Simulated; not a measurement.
# CsTeAg5S2, r2SCAN: a self-consistent calculation at fixed positions

Program: an electronic-structure code (development build), plane waves with its own PAW datasets. The cell is disordered. It was generated, and needn't be a real material.

## Input

Lengths are in Å, energies in eV and positions fractional. Keys for the starting density, mixing and convergence are left out.

```yaml
crystal:
  lattice:
    - [6.607376, -0.758566, 0.296008]
    - [0.346213, 5.981748, 0.230697]
    - [-0.807769, -0.355576, 5.860827]
  atoms:
    - { symbol: Cs, position: [0.171293, 0.038427, 0.954474] }
    - { symbol: Te, position: [0.781826, 0.516434, 0.108605] }
    - { symbol: Ag, position: [0.947208, 0.854678, 0.43293] }
    - { symbol: Ag, position: [0.166298, 0.49158, 0.598257] }
    - { symbol: Ag, position: [0.481051, 0.825134, 0.502662] }
    - { symbol: Ag, position: [0.671982, 0.97801, 0.081323] }
    - { symbol: Ag, position: [0.495461, 0.312255, 0.380731] }
    - { symbol: S, position: [0.74233, 0.147866, 0.689588] }
    - { symbol: S, position: [0.392541, 0.549373, 0.988883] }
kpoints:
  mp_grid: { grid: [3, 3, 3], shift: [0.5, 0.0, 0.0] }
magnetization:
  spin_polarized: false
scf:
  occupations: { method: fermi_dirac }
  lower_state_search: "off"
hamiltonian:
  pseudopotentials: { kind: paw }
  xc: r2scan
basis:
  ecutwfc: 500
```

## Result

- Free energy: -52511.2400 eV per cell, -5834.5822 eV per atom (its zero depends on the PAW datasets)
- Energy extrapolated to zero smearing: -52511.2038 eV per cell
- Valence electrons: 132
- k-points at the start of the run: 14
- Spin: not polarised

Electrons near each atom are the smooth valence density's integral over a sphere (radii in Å: Cs 1.40, Te 1.40, Ag 1.40, S 1.32). The spheres may overlap, only waves up to 11 Å⁻¹ are summed, and the values aren't ionic charges.

| Atom | Electrons |
|---|---|
| Cs 1 | 6.72 |
| Te 2 | 14.01 |
| Ag 3 | 17.97 |
| Ag 4 | 17.93 |
| Ag 5 | 17.88 |
| Ag 6 | 17.98 |
| Ag 7 | 17.97 |
| S 8 | 5.20 |
| S 9 | 5.18 |

Long-wave Fourier components of the smooth valence density, as its integral over the cell times exp(-iG·r), in electrons:

| h k l | d, Å | Re | Im |
|---|---|---|---|
| 1 0 0 | 6.623 | -15.7 | 13.0 |
| 0 1 0 | 5.984 | 2.42 | 11.7 |
| 0 0 1 | 5.902 | -23.9 | -18.5 |
| 1 0 -1 | 4.608 | -19.9 | 10.1 |
| 1 -1 0 | 4.572 | -0.67 | 8.47 |
| 1 1 0 | 4.318 | -7.71 | 27.6 |
| 0 1 -1 | 4.276 | 4.54 | -4.47 |
| 1 0 1 | 4.229 | 22.7 | 31.8 |
| 0 1 1 | 4.131 | 5.77 | -14.7 |
| 1 -1 -1 | 3.674 | 19.8 | 8.38 |
| 1 1 -1 | 3.628 | -9.28 | -19.0 |
| 1 -1 1 | 3.558 | -22.0 | -14.0 |
| 1 1 1 | 3.358 | 2.62 | -19.5 |
| 2 0 0 | 3.311 | 9.15 | -6.78 |

This state isn't known to be the ground state.
